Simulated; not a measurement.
# Ba2PdO3, PBE: a self-consistent calculation at fixed positions

Program: an electronic-structure code (development build), plane waves with its own PAW datasets. The cell is disordered. It was generated, and needn't be a real material.

## Input

Lengths are in Å, energies in eV and positions fractional. Keys for the starting density, mixing and convergence are left out.

```yaml
crystal:
  lattice:
    - [4.91193, -1.454879, 0.162277]
    - [0.045054, 4.738306, 0.032408]
    - [-0.23335, 0.20965, 4.820542]
  atoms:
    - { symbol: Ba, position: [0.196293, 0.972903, 0.7419] }
    - { symbol: Ba, position: [0.598031, 0.602453, 0.415389] }
    - { symbol: Pd, position: [0.96962, 0.388601, 0.051162] }
    - { symbol: O, position: [0.379758, 0.521125, 0.904194] }
    - { symbol: O, position: [0.180084, 0.778457, 0.251726] }
    - { symbol: O, position: [0.634444, 0.008382, 0.030296] }
kpoints:
  mp_grid: { grid: [4, 4, 4], shift: [0.0, 0.0, 0.0] }
magnetization:
  spin_polarized: false
scf:
  occupations: { method: fermi_dirac }
  lower_state_search: "off"
hamiltonian:
  pseudopotentials: { kind: paw }
  xc: pbe
basis:
  ecutwfc: 420
```

## Result

- Free energy: -20574.5249 eV per cell, -3429.0875 eV per atom (its zero depends on the PAW datasets)
- Energy extrapolated to zero smearing: -20574.4831 eV per cell
- Valence electrons: 56
- k-points at the start of the run: 36
- Spin: not polarised

Electrons near each atom are the smooth valence density's integral over a sphere (radii in Å: Ba 1.40, Pd 1.40, O 0.95). The spheres may overlap, only waves up to 11 Å⁻¹ are summed, and the values aren't ionic charges.

| Atom | Electrons |
|---|---|
| Ba 1 | 7.50 |
| Ba 2 | 7.44 |
| Pd 3 | 17.27 |
| O 4 | 5.54 |
| O 5 | 5.56 |
| O 6 | 5.48 |

Long-wave Fourier components of the smooth valence density, as its integral over the cell times exp(-iG·r), in electrons:

| h k l | d, Å | Re | Im |
|---|---|---|---|
| 1 0 0 | 4.928 | 6.43 | -4.21 |
| 0 0 1 | 4.824 | 18.4 | -5.05 |
| 0 1 0 | 4.552 | -9.12 | 0.97 |
| 1 -1 0 | 3.921 | -10.5 | 6.37 |
| 1 0 -1 | 3.472 | 4.33 | 5.56 |
| 1 0 1 | 3.424 | 12.9 | -2.95 |
| 0 1 1 | 3.386 | -3.20 | -5.47 |
| 0 1 -1 | 3.240 | -7.90 | -13.4 |
| 1 -1 -1 | 3.119 | -15.2 | 3.76 |
| 1 -1 1 | 2.972 | -11.9 | 19.2 |
| 1 1 0 | 2.964 | 0.66 | -7.96 |
| 1 1 1 | 2.549 | -7.89 | 0.83 |
| 1 1 -1 | 2.503 | -5.19 | -1.67 |
| 2 -1 0 | 2.468 | -16.2 | -2.61 |

This state isn't known to be the ground state.
